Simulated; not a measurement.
# PdF5Fe, r2SCAN +U: a self-consistent calculation at fixed positions

Program: an electronic-structure code (development build), plane waves with its own PAW datasets. The cell is a known structure type with other elements put in, then strained and with its atoms displaced. It was generated, and needn't be a real material.

## Input

Lengths are in Å, energies in eV and positions fractional. Keys for the starting density, mixing and convergence are left out.

```yaml
crystal:
  lattice:
    - [5.316341, 0.029352, -0.058377]
    - [0.057273, 4.740915, -0.02946]
    - [-0.585491, -1.087222, 3.332787]
  atoms:
    - { symbol: Pd, position: [0.996275, 0.003704, 0.020761], spin: 1.0 }
    - { symbol: F, position: [0.125054, 0.262099, 0.80354] }
    - { symbol: F, position: [0.859078, 0.744261, 0.235362] }
    - { symbol: F, position: [0.492846, 0.497904, 0.514441] }
    - { symbol: F, position: [0.668903, 0.123141, 0.861273] }
    - { symbol: F, position: [0.327327, 0.844515, 0.073386] }
    - { symbol: Fe, position: [0.500232, 0.527524, 0.019767], spin: -4.0 }
kpoints:
  mp_grid: { grid: [4, 4, 5], shift: [0.0, 0.5, 0.5] }
magnetization:
  spin_polarized: true
scf:
  occupations: { method: gaussian, width: 0.0136 }
hamiltonian:
  pseudopotentials: { kind: paw }
  xc: r2scan
  hubbard:
    projectors: all-electron-ortho-atomic
    sites: [{ species: Pd, l: d, u_eff: 3.83 }]
total_charge: 1
basis:
  ecutwfc: 500
```

## Result

- Free energy: -15523.6816 eV per cell, -2217.6688 eV per atom (its zero depends on the PAW datasets)
- Energy extrapolated to zero smearing: -15523.6816 eV per cell
- Valence electrons: 68
- k-points at the start of the run: 40
- Spin: collinear
- Total spin moment of the cell: about -4.0 μB

Electrons near each atom are the smooth valence density's integral over a sphere (radii in Å: Pd 1.40, F 0.96, Fe 1.40). The spheres may overlap, only waves up to 11 Å⁻¹ are summed, and the values aren't ionic charges. The spin moments are the program's own, from other spheres that don't overlap.

| Atom | Electrons | Spin moment, μB |
|---|---|---|
| Pd 1 | 17.73 | 0.59 |
| F 2 | 6.74 | -0.01 |
| F 3 | 6.75 | -0.04 |
| F 4 | 6.84 | -0.20 |
| F 5 | 6.74 | -0.06 |
| F 6 | 6.83 | -0.14 |
| Fe 7 | 16.45 | -3.82 |

Eigenvalues of the Hubbard occupation matrices (spin up; spin down):

- Pd 1 4d: 0.44 0.97 0.98 0.98 0.98; 0.18 0.42 0.98 0.98 0.99

Long-wave Fourier components of the smooth valence density, as its integral over the cell times exp(-iG·r), in electrons:

| h k l | d, Å | Re | Im |
|---|---|---|---|
| 1 0 0 | 5.229 | -2.65 | 0.46 |
| 0 1 0 | 4.498 | 2.39 | 2.63 |
| 1 -1 0 | 3.480 | 26.7 | 4.42 |
| 1 1 0 | 3.344 | 24.7 | -1.46 |
| 0 0 1 | 3.320 | 29.0 | -0.94 |
| 0 1 -1 | 3.196 | -4.73 | 1.24 |
| 1 0 -1 | 3.063 | 1.32 | -0.30 |
| 1 1 -1 | 2.922 | 17.4 | -2.03 |
| 2 0 0 | 2.614 | 18.9 | 0.68 |
| 1 0 1 | 2.599 | 4.66 | -2.63 |
| 1 -1 1 | 2.567 | 0.82 | -0.79 |
| 0 1 1 | 2.341 | 21.9 | 2.52 |
| 2 -1 0 | 2.301 | 6.76 | -0.47 |
| 1 -1 -1 | 2.266 | 14.8 | 6.83 |

This state isn't known to be the ground state.
